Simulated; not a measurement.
# Si4Hf4, a composed functional: a self-consistent calculation at fixed positions

Program: an electronic-structure code (development build), plane waves with its own PAW datasets. The cell is strained, with displaced atoms. It was generated, and needn't be a real material.

## Input

Lengths are in Å, energies in eV and positions fractional. Keys for the starting density, mixing and convergence are left out.

```yaml
crystal:
  lattice:
    - [6.935671, -0.120933, 0.020684]
    - [-0.066216, 3.751563, 0.117539]
    - [0.015682, 0.162753, 5.280211]
  atoms:
    - { symbol: Si, position: [0.051242, 0.24488, 0.625003] }
    - { symbol: Si, position: [0.48134, 0.750276, 0.138074] }
    - { symbol: Si, position: [0.537959, 0.25055, 0.864406] }
    - { symbol: Si, position: [0.965132, 0.731388, 0.365332] }
    - { symbol: Hf, position: [0.170027, 0.253484, 0.111603] }
    - { symbol: Hf, position: [0.323217, 0.743299, 0.63151] }
    - { symbol: Hf, position: [0.682629, 0.222421, 0.378573] }
    - { symbol: Hf, position: [0.823468, 0.75416, 0.882414] }
kpoints:
  mp_grid: { grid: [2, 4, 2], shift: [0, 0, 0] }
magnetization:
  spin_polarized: false
scf:
  occupations: { method: fermi_dirac }
hamiltonian:
  pseudopotentials: { kind: paw }
  xc: { preset: r2scan0, exx: 0.184 }
basis:
  ecutwfc: 500
```

## Result

The hybrid ran on the mesh above. Its free energy and density were then corrected to a 3×5×4 mesh, by adding the change that an r2SCAN run showed between the two meshes.

- Free energy: -65481.5427 eV per cell, -8185.1928 eV per atom (its zero depends on the PAW datasets)
- Valence electrons: 120
- k-points at the start of the run: 12
- Spin: not polarised

Electrons near each atom are the smooth valence density's integral over a sphere (radii in Å: Si 1.40, Hf 1.40). The spheres may overlap, only waves up to 11 Å⁻¹ are summed, and the values aren't ionic charges.

| Atom | Electrons |
|---|---|
| Si 1 | 3.87 |
| Si 2 | 3.82 |
| Si 3 | 3.84 |
| Si 4 | 3.85 |
| Hf 5 | 24.02 |
| Hf 6 | 24.07 |
| Hf 7 | 24.06 |
| Hf 8 | 24.05 |

Long-wave Fourier components of the smooth valence density, as its integral over the cell times exp(-iG·r), in electrons:

| h k l | d, Å | Re | Im |
|---|---|---|---|
| 1 0 0 | 6.932 | 1.61 | 0.90 |
| 0 0 1 | 5.272 | 2.15 | 1.50 |
| 1 0 1 | 4.212 | 24.3 | -2.08 |
| 1 0 -1 | 4.181 | 18.7 | 0.30 |
| 0 1 0 | 3.744 | 2.51 | 0.28 |
| 2 0 0 | 3.466 | -40.2 | -0.64 |
| 1 -1 0 | 3.344 | -1.23 | 5.80 |
| 1 1 0 | 3.247 | -0.88 | 2.94 |
| 0 1 1 | 3.147 | -46.9 | -1.75 |
| 0 1 -1 | 2.967 | 42.4 | 2.17 |
| 2 0 1 | 2.906 | -35.1 | -1.95 |
| 1 -1 -1 | 2.893 | 42.5 | -2.72 |
| 2 0 -1 | 2.886 | 36.2 | 0.11 |
| 1 1 1 | 2.839 | -40.8 | -0.82 |

This state isn't known to be the ground state.
